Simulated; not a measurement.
# Ga3Mg3La3, PBE: a self-consistent calculation at fixed positions

Program: an electronic-structure code (development build), plane waves with its own PAW datasets. The cell is strained, with displaced atoms. It was generated, and needn't be a real material.

## Input

Lengths are in Å, energies in eV and positions fractional. Keys for the starting density, mixing and convergence are left out.

```yaml
crystal:
  lattice:
    - [7.330068, -0.157702, -0.068447]
    - [-3.801608, 6.433237, 0.136749]
    - [-0.041382, 0.071573, 4.410961]
  atoms:
    - { symbol: Ga, position: [0.286363, 0.627173, 0.505256] }
    - { symbol: Ga, position: [0.663214, 0.328119, 0.523532] }
    - { symbol: Ga, position: [0.982378, 3.0e-05, 0.034512] }
    - { symbol: Mg, position: [0.262291, 0.038535, 0.482999] }
    - { symbol: Mg, position: [0.752702, 0.748644, 0.487484] }
    - { symbol: Mg, position: [0.984814, 0.219332, 0.444282] }
    - { symbol: La, position: [0.62647, 0.015937, 0.005356] }
    - { symbol: La, position: [0.4196, 0.385635, 0.990722] }
    - { symbol: La, position: [0.007994, 0.585698, 0.045173] }
kpoints:
  mp_grid: { grid: [3, 3, 4], shift: [0.0, 0.5, 0.5] }
magnetization:
  spin_polarized: false
scf:
  occupations: { method: fermi_dirac }
  lower_state_search: "off"
hamiltonian:
  pseudopotentials: { kind: paw }
  xc: pbe
basis:
  ecutwfc: 420
```

## Result

- Free energy: -35872.6344 eV per cell, -3985.8483 eV per atom (its zero depends on the PAW datasets)
- Energy extrapolated to zero smearing: -35872.5400 eV per cell
- Valence electrons: 102
- k-points at the start of the run: 18
- Spin: not polarised

Electrons near each atom are the smooth valence density's integral over a sphere (radii in Å: Ga 1.40, Mg 1.40, La 1.40). The spheres may overlap, only waves up to 11 Å⁻¹ are summed, and the values aren't ionic charges.

| Atom | Electrons |
|---|---|
| Ga 1 | 12.10 |
| Ga 2 | 12.25 |
| Ga 3 | 12.34 |
| Mg 4 | 9.12 |
| Mg 5 | 9.05 |
| Mg 6 | 9.22 |
| La 7 | 8.35 |
| La 8 | 8.32 |
| La 9 | 8.35 |

Long-wave Fourier components of the smooth valence density, as its integral over the cell times exp(-iG·r), in electrons:

| h k l | d, Å | Re | Im |
|---|---|---|---|
| 1 -1 0 | 6.464 | 4.94 | 0.61 |
| 0 1 0 | 6.348 | 3.14 | -6.10 |
| 1 0 0 | 6.230 | 6.45 | 2.32 |
| 0 0 1 | 4.409 | -15.6 | -6.49 |
| 1 -2 0 | 3.733 | 20.8 | -1.75 |
| 1 -1 -1 | 3.697 | 4.70 | 3.96 |
| 0 1 1 | 3.676 | 9.57 | -2.14 |
| 2 -1 0 | 3.662 | 12.5 | 11.3 |
| 1 0 1 | 3.600 | 6.71 | -4.64 |
| 1 1 0 | 3.598 | 14.8 | 4.32 |
| 1 0 -1 | 3.598 | 7.64 | 9.80 |
| 1 -1 1 | 3.590 | 9.78 | -0.73 |
| 0 1 -1 | 3.568 | 9.84 | 4.96 |
| 2 -2 0 | 3.232 | 1.26 | -2.02 |

This state isn't known to be the ground state.
